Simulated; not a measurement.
# Cr2O2Br2, HSE06: a self-consistent calculation at fixed positions

Program: an electronic-structure code (development build), plane waves with its own PAW datasets. The cell matches entry 1534386 of the Crystallography Open Database, at 1.048 times its volume per atom.

## Input

Lengths are in Å, energies in eV and positions fractional. Keys for the starting density, mixing and convergence are left out.

```yaml
crystal:
  lattice:
    - [3.923588, 0.0, 0.0]
    - [0.0, 3.282691, 0.0]
    - [0.0, 0.0, 8.49112]
  atoms:
    - { symbol: Cr, position: [0.25, 0.25, 0.102], spin: 3.0 }
    - { symbol: Cr, position: [0.75, 0.75, 0.898], spin: 3.0 }
    - { symbol: O, position: [0.25, 0.75, 0.965] }
    - { symbol: O, position: [0.75, 0.25, 0.035] }
    - { symbol: Br, position: [0.25, 0.75, 0.32] }
    - { symbol: Br, position: [0.75, 0.25, 0.68] }
kpoints:
  mp_grid: { grid: [3, 3, 1], shift: [0, 0, 0] }
magnetization:
  spin_polarized: true
scf:
  occupations: { method: gaussian, width: 0.0942 }
hamiltonian:
  pseudopotentials: { kind: paw }
  xc: hse06
basis:
  ecutwfc: 420
```

## Result

The hybrid ran on the mesh above. Its free energy and density were then corrected to a 5×6×2 mesh, by adding the change that a PBE run showed between the two meshes.

- Free energy: -13462.9822 eV per cell, -2243.8304 eV per atom (its zero depends on the PAW datasets)
- Valence electrons: 54
- k-points at the start of the run: 4
- Spin: collinear
- Total spin moment of the cell: about 6.0 μB

Electrons near each atom are the smooth valence density's integral over a sphere (radii in Å: Cr 1.40, O 0.95, Br 1.40). The spheres may overlap, only waves up to 11 Å⁻¹ are summed, and the values aren't ionic charges. The spin moments are the program's own, from other spheres that don't overlap.

| Atom | Electrons | Spin moment, μB |
|---|---|---|
| Cr 1 | 13.58 | 2.52 |
| Cr 2 | 13.58 | 2.52 |
| O 3 | 5.77 | -0.01 |
| O 4 | 5.77 | -0.01 |
| Br 5 | 6.18 | -0.03 |
| Br 6 | 6.18 | -0.03 |

Long-wave Fourier components of the smooth valence density, as its integral over the cell times exp(-iG·r), in electrons:

| h k l | d, Å | Re | Im |
|---|---|---|---|
| 0 0 1 | 8.491 | 26.9 | 0.00 |
| 0 0 2 | 4.246 | 9.89 | 0.00 |
| 1 0 1 | 3.562 | -16.7 | 0.00 |
| 1 0 -1 | 3.562 | 16.7 | 0.00 |
| 0 1 1 | 3.062 | -7.74 | 0.00 |
| 0 1 -1 | 3.062 | 7.74 | 0.00 |
| 1 0 2 | 2.881 | -9.61 | 0.00 |
| 1 0 -2 | 2.881 | 9.61 | 0.00 |
| 0 0 3 | 2.830 | 5.66 | 0.00 |
| 0 1 2 | 2.597 | -22.7 | 0.00 |
| 0 1 -2 | 2.597 | 22.7 | 0.00 |
| 1 1 0 | 2.518 | -4.65 | 0.00 |
| 1 -1 0 | 2.518 | 4.65 | 0.00 |
| 1 1 1 | 2.414 | -6.66 | 0.00 |

This state isn't known to be the ground state. A hybrid can settle in a wrong state on a partly filled d or f shell, so these values are doubtful.
